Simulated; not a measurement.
# Bi2Zn2I2Se4, PBE: a self-consistent calculation at fixed positions

Program: an electronic-structure code (development build), plane waves with its own PAW datasets. The cell is a known structure type with other elements put in, then strained and with its atoms displaced. It was generated, and needn't be a real material.

## Input

Lengths are in Å, energies in eV and positions fractional. Keys for the starting density, mixing and convergence are left out.

```yaml
crystal:
  lattice:
    - [-0.003655, 4.030389, -0.016483]
    - [6.512063, -2.021149, -0.039081]
    - [0.219852, 0.039938, -9.706831]
  atoms:
    - { symbol: Bi, position: [0.281308, 0.574517, 0.312292] }
    - { symbol: Bi, position: [0.71218, 0.421502, 0.691217] }
    - { symbol: Zn, position: [0.011437, 0.002386, 0.495464] }
    - { symbol: Zn, position: [0.048172, 0.003639, 0.990655] }
    - { symbol: I, position: [0.329598, 0.719731, 0.934032] }
    - { symbol: I, position: [0.627097, 0.271433, 0.083106] }
    - { symbol: Se, position: [0.907674, 0.833549, 0.280598] }
    - { symbol: Se, position: [0.027766, 0.151013, 0.748718] }
    - { symbol: Se, position: [0.383511, 0.705618, 0.548723] }
    - { symbol: Se, position: [0.633803, 0.286037, 0.438388] }
kpoints:
  mp_grid: { grid: [5, 3, 2], shift: [0.0, 0.0, 0.5] }
magnetization:
  spin_polarized: false
scf:
  occupations: { method: fermi_dirac }
  lower_state_search: "off"
hamiltonian:
  pseudopotentials: { kind: paw }
  xc: pbe
basis:
  ecutwfc: 420
```

## Result

- Free energy: -68335.9539 eV per cell, -6833.5954 eV per atom (its zero depends on the PAW datasets)
- Energy extrapolated to zero smearing: -68335.9538 eV per cell
- Valence electrons: 152
- k-points at the start of the run: 15
- Spin: not polarised

Electrons near each atom are the smooth valence density's integral over a sphere (radii in Å: Bi 1.40, Zn 1.40, I 1.40, Se 1.40). The spheres may overlap, only waves up to 11 Å⁻¹ are summed, and the values aren't ionic charges.

| Atom | Electrons |
|---|---|
| Bi 1 | 12.89 |
| Bi 2 | 12.80 |
| Zn 3 | 11.08 |
| Zn 4 | 11.09 |
| I 5 | 15.15 |
| I 6 | 15.11 |
| Se 7 | 15.16 |
| Se 8 | 15.11 |
| Se 9 | 15.12 |
| Se 10 | 15.06 |

Long-wave Fourier components of the smooth valence density, as its integral over the cell times exp(-iG·r), in electrons:

| h k l | d, Å | Re | Im |
|---|---|---|---|
| 0 0 1 | 9.705 | -13.6 | -1.97 |
| 0 1 0 | 6.508 | 2.94 | -0.24 |
| 0 1 1 | 5.481 | 20.5 | -0.45 |
| 0 1 -1 | 5.332 | -2.73 | -3.48 |
| 0 0 2 | 4.852 | 14.7 | 6.95 |
| 0 1 2 | 3.947 | -3.29 | 6.53 |
| 1 -1 0 | 3.852 | 3.90 | -0.88 |
| 1 0 0 | 3.848 | 4.96 | 0.08 |
| 0 1 -2 | 3.835 | 25.1 | -0.04 |
| 1 0 1 | 3.598 | 8.95 | -1.88 |
| 1 -1 -1 | 3.582 | 7.90 | -2.96 |
| 1 -1 1 | 3.579 | -15.2 | -4.20 |
| 1 0 -1 | 3.557 | -3.11 | -9.81 |
| 0 2 0 | 3.254 | -22.7 | -3.53 |

This state isn't known to be the ground state.
